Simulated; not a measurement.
# F2, HSE06: a self-consistent calculation at fixed positions

Program: an electronic-structure code (development build), plane waves with its own PAW datasets. The system is an isolated atom, molecule or cluster in a periodic box.

## Input

Lengths are in Å, energies in eV and positions fractional. Keys for the starting density, mixing and convergence are left out.

```yaml
crystal:
  lattice:
    - [8.817355, 0.0, 0.0]
    - [0.0, 8.817355, 0.0]
    - [0.0, 0.0, 8.817355]
  atoms:
    - { symbol: F, position: [0.5, 0.5, 0.433806675], spin: 2.0 }
    - { symbol: F, position: [0.5, 0.5, 0.566193325] }
kpoints:
  mp_grid: { grid: [1, 1, 1], shift: [0, 0, 0] }
magnetization:
  spin_polarized: true
scf:
  occupations: { method: fermi_dirac }
hamiltonian:
  pseudopotentials: { kind: paw }
  xc: hse06
basis:
  ecutwfc: 420
```

## Result

- Free energy: -1609.0554 eV per cell, -804.5277 eV per atom (its zero depends on the PAW datasets)
- Valence electrons: 14
- k-points at the start of the run: 1
- Spin: collinear, with every site's spin moment under 0.01 μB

Electrons near each atom are the smooth valence density's integral over a sphere (radii in Å: F 0.96). The spheres may overlap, only waves up to 11 Å⁻¹ are summed, and the values aren't ionic charges.

| Atom | Electrons |
|---|---|
| F 1 | 7.33 |
| F 2 | 7.33 |

Long-wave Fourier components of the smooth valence density, as its integral over the cell times exp(-iG·r), in electrons:

| h k l | d, Å | Re | Im |
|---|---|---|---|
| 0 0 1 | 8.817 | -12.4 | 0.00 |
| 0 1 0 | 8.817 | -13.5 | 0.00 |
| 1 0 0 | 8.817 | -13.5 | 0.00 |
| 0 1 1 | 6.235 | 11.9 | 0.00 |
| 0 1 -1 | 6.235 | 11.9 | 0.00 |
| 1 0 1 | 6.235 | 11.9 | 0.00 |
| 1 0 -1 | 6.235 | 11.9 | 0.00 |
| 1 1 0 | 6.235 | 13.1 | 0.00 |
| 1 -1 0 | 6.235 | 13.1 | 0.00 |
| 1 1 1 | 5.091 | -11.5 | 0.00 |
| 1 1 -1 | 5.091 | -11.5 | 0.00 |
| 1 -1 1 | 5.091 | -11.5 | 0.00 |
| 1 -1 -1 | 5.091 | -11.5 | 0.00 |
| 0 0 2 | 4.409 | 8.17 | 0.00 |

This state isn't known to be the ground state.
